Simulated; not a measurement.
# YPt3, r2SCAN with spin-orbit coupling: a self-consistent calculation at fixed positions

Program: an electronic-structure code (development build), plane waves with its own PAW datasets. The cell is a known structure type with other elements put in, then strained and with its atoms displaced. It was generated, and needn't be a real material.

## Input

Lengths are in Å, energies in eV and positions fractional. Keys for the starting density, mixing and convergence are left out.

```yaml
crystal:
  lattice:
    - [4.154106, -0.022466, -0.003502]
    - [-0.022466, 4.171205, -0.007125]
    - [-0.003502, -0.007125, 4.119967]
  atoms:
    - { symbol: "Y", position: [0.96897, 0.983288, 0.97858] }
    - { symbol: Pt, position: [0.032481, 0.555836, 0.533908] }
    - { symbol: Pt, position: [0.510604, 0.034937, 0.441279] }
    - { symbol: Pt, position: [0.513339, 0.445332, 0.935218] }
kpoints:
  mp_grid: { grid: [4, 4, 5], shift: [0.5, 0.5, 0.0] }
magnetization:
  noncollinear: true
  spin_orbit: true
scf:
  occupations: { method: fermi_dirac }
hamiltonian:
  pseudopotentials: { kind: paw_fr }
  xc: r2scan
basis:
  ecutwfc: 500
```

## Result

- Free energy: -41393.7884 eV per cell, -10348.4471 eV per atom (its zero depends on the PAW datasets)
- Energy extrapolated to zero smearing: -41393.7440 eV per cell
- Valence electrons: 65
- k-points at the start of the run: 40
- Spin: spinor wavefunctions, with every site's spin moment under 0.01 μB

Electrons near each atom are the smooth valence density's integral over a sphere (radii in Å: Y 1.40, Pt 1.40). The spheres may overlap, only waves up to 11 Å⁻¹ are summed, and the values aren't ionic charges.

| Atom | Electrons |
|---|---|
| Y 1 | 9.17 |
| Pt 2 | 17.08 |
| Pt 3 | 17.05 |
| Pt 4 | 17.10 |

Long-wave Fourier components of the smooth valence density, as its integral over the cell times exp(-iG·r), in electrons:

| h k l | d, Å | Re | Im |
|---|---|---|---|
| 0 1 0 | 4.171 | -5.27 | -2.11 |
| 1 0 0 | 4.154 | -6.88 | 0.71 |
| 0 0 1 | 4.120 | -6.48 | 4.32 |
| 1 -1 0 | 2.959 | -6.34 | -7.23 |
| 0 1 -1 | 2.936 | -3.81 | 4.96 |
| 1 0 -1 | 2.928 | -5.29 | 0.70 |
| 1 1 0 | 2.928 | -4.07 | 12.9 |
| 0 1 1 | 2.926 | -4.36 | -13.4 |
| 1 0 1 | 2.923 | -4.82 | 5.81 |
| 1 -1 1 | 2.405 | 28.1 | 4.33 |
| 1 -1 -1 | 2.402 | 25.6 | -5.25 |
| 1 1 -1 | 2.390 | 26.7 | -8.53 |
| 1 1 1 | 2.382 | 24.3 | 1.66 |
| 0 2 0 | 2.086 | 19.7 | -2.38 |

This state isn't known to be the ground state.
